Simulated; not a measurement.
# B6Bi2O12, PBE: a self-consistent calculation at fixed positions

Program: an electronic-structure code (development build), plane waves with its own PAW datasets. The cell is a slab in vacuum. It was generated, and needn't be a real material.

## Input

Lengths are in Å, energies in eV and positions fractional. Keys for the starting density, mixing and convergence are left out.

```yaml
crystal:
  lattice:
    - [4.355407, 0.0, 0.0]
    - [1.508222, -4.112659, 0.0]
    - [0.0, 0.0, 23.816863]
  atoms:
    - { symbol: B, position: [0.315527, 0.73372, 0.031201] }
    - { symbol: B, position: [0.543345, 0.973593, 0.296811] }
    - { symbol: B, position: [0.408652, 0.532414, 0.243989] }
    - { symbol: B, position: [0.633291, 0.780509, 0.510213] }
    - { symbol: B, position: [0.764579, 0.882199, 0.081948] }
    - { symbol: B, position: [0.991603, 0.120298, 0.347772] }
    - { symbol: Bi, position: [0.142703, 0.146883, 0.163433] }
    - { symbol: Bi, position: [0.365266, 0.386546, 0.42936] }
    - { symbol: O, position: [0.331951, 0.41387, 0.018528] }
    - { symbol: O, position: [0.554856, 0.658488, 0.282928] }
    - { symbol: O, position: [0.647309, 0.727468, 0.04504] }
    - { symbol: O, position: [0.872552, 0.974031, 0.309162] }
    - { symbol: O, position: [0.250007, 0.677289, 0.195403] }
    - { symbol: O, position: [0.488243, 0.917921, 0.460349] }
    - { symbol: O, position: [0.606925, 0.032448, 0.131124] }
    - { symbol: O, position: [0.835317, 0.277711, 0.393774] }
    - { symbol: O, position: [0.092897, 0.866245, 0.079781] }
    - { symbol: O, position: [0.314416, 0.111701, 0.344796] }
    - { symbol: O, position: [0.420602, 0.205979, 0.248468] }
    - { symbol: O, position: [0.647963, 0.444172, 0.511861] }
kpoints:
  mp_grid: { grid: [5, 5, 1], shift: [0.0, 0.5, 0.0] }
magnetization:
  spin_polarized: false
scf:
  occupations: { method: fermi_dirac }
  lower_state_search: "off"
hamiltonian:
  pseudopotentials: { kind: paw }
  xc: pbe
basis:
  ecutwfc: 420
```

## Result

- Free energy: -32542.8188 eV per cell, -1627.1409 eV per atom (its zero depends on the PAW datasets)
- Energy extrapolated to zero smearing: -32542.7210 eV per cell
- Valence electrons: 120
- k-points at the start of the run: 13
- Spin: not polarised

Electrons near each atom are the smooth valence density's integral over a sphere (radii in Å: B 1.15, Bi 1.40, O 0.95). The spheres may overlap, only waves up to 11 Å⁻¹ are summed, and the values aren't ionic charges.

| Atom | Electrons |
|---|---|
| B 1 | 4.30 |
| B 2 | 5.06 |
| B 3 | 5.23 |
| B 4 | 3.81 |
| B 5 | 5.33 |
| B 6 | 5.60 |
| Bi 7 | 12.77 |
| Bi 8 | 12.75 |
| O 9 | 5.62 |
| O 10 | 6.06 |
| O 11 | 5.99 |
| O 12 | 6.04 |
| O 13 | 5.88 |
| O 14 | 5.85 |
| O 15 | 5.88 |
| O 16 | 5.91 |
| O 17 | 5.94 |
| O 18 | 5.98 |
| O 19 | 5.96 |
| O 20 | 5.66 |

Long-wave Fourier components of the smooth valence density, as the integral over the cell of the density times exp(-iG·r), in electrons:

| h k l | d, Å | Re | Im |
|---|---|---|---|
| 0 0 1 | 23.817 | -5.72 | -71.3 |
| 0 0 2 | 11.908 | 6.54 | -1.06 |
| 0 0 3 | 7.939 | -5.72 | -22.4 |
| 0 0 4 | 5.954 | 4.52 | 0.51 |
| 0 0 5 | 4.763 | -1.48 | -10.5 |
| 0 1 0 | 4.113 | 8.29 | -8.43 |
| 1 0 0 | 4.089 | -22.2 | -12.9 |
| 0 1 1 | 4.053 | -0.11 | 0.23 |
| 0 1 -1 | 4.053 | 15.2 | 27.2 |
| 1 0 1 | 4.030 | -0.49 | 0.50 |
| 1 0 -1 | 4.030 | 23.3 | -15.7 |
| 0 0 6 | 3.970 | 6.14 | 0.84 |
| 0 1 2 | 3.887 | -1.74 | -2.96 |
| 0 1 -2 | 3.887 | -25.6 | 10.9 |

This state isn't known to be the ground state.
